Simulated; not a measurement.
# Cd2I4, PBE with spin-orbit coupling: a self-consistent calculation at fixed positions

Program: an electronic-structure code (development build), plane waves with its own PAW datasets. The cell is strained, with displaced atoms. It was generated, and needn't be a real material.

## Input

Lengths are in Å, energies in eV and positions fractional. Keys for the starting density, mixing and convergence are left out.

```yaml
crystal:
  lattice:
    - [6.445019, 3.786157, -0.012957]
    - [-2.058275, 3.63016, 0.1138]
    - [-0.10243, 0.153234, 6.906176]
  atoms:
    - { symbol: Cd, position: [0.013482, 0.063742, 0.005342] }
    - { symbol: Cd, position: [0.511331, 0.501267, 0.983801] }
    - { symbol: I, position: [0.187078, 0.471935, 0.278136] }
    - { symbol: I, position: [0.663371, 0.016399, 0.205274] }
    - { symbol: I, position: [0.323184, 0.006873, 0.766391] }
    - { symbol: I, position: [0.81516, 0.51527, 0.735906] }
kpoints:
  mp_grid: { grid: [3, 4, 3], shift: [0.0, 0.0, 0.0] }
magnetization:
  noncollinear: true
  spin_orbit: true
scf:
  occupations: { method: gaussian, width: 0.0289 }
hamiltonian:
  pseudopotentials: { kind: paw_fr }
  xc: pbe
basis:
  ecutwfc: 420
```

## Result

- Free energy: -46581.1120 eV per cell, -7763.5187 eV per atom (its zero depends on the PAW datasets)
- Energy extrapolated to zero smearing: -46581.1120 eV per cell
- Valence electrons: 108
- k-points at the start of the run: 19
- Spin: spinor wavefunctions, with every site's spin moment under 0.01 μB

Electrons near each atom are the smooth valence density's integral over a sphere (radii in Å: Cd 1.40, I 1.40). The spheres may overlap, only waves up to 11 Å⁻¹ are summed, and the values aren't ionic charges.

| Atom | Electrons |
|---|---|
| Cd 1 | 18.57 |
| Cd 2 | 18.71 |
| I 3 | 15.08 |
| I 4 | 15.15 |
| I 5 | 15.12 |
| I 6 | 15.11 |

Long-wave Fourier components of the smooth valence density, as its integral over the cell times exp(-iG·r), in electrons:

| h k l | d, Å | Re | Im |
|---|---|---|---|
| 1 0 0 | 7.474 | -2.74 | -0.95 |
| 0 0 1 | 6.899 | 38.1 | 1.92 |
| 1 0 -1 | 5.080 | -2.26 | 4.17 |
| 1 0 1 | 5.059 | -5.80 | 1.62 |
| 0 1 0 | 4.168 | -1.10 | -8.97 |
| 2 0 0 | 3.737 | 0.66 | -5.57 |
| 1 1 0 | 3.664 | 5.54 | -8.26 |
| 0 1 1 | 3.656 | 2.35 | -7.65 |
| 1 -1 0 | 3.616 | 11.2 | 2.61 |
| 0 1 -1 | 3.485 | 10.1 | -3.96 |
| 0 0 2 | 3.449 | -13.4 | 0.21 |
| 1 1 1 | 3.299 | 63.8 | -5.94 |
| 2 0 -1 | 3.292 | 61.2 | -4.89 |
| 2 0 1 | 3.280 | -5.53 | -6.17 |

This state isn't known to be the ground state.
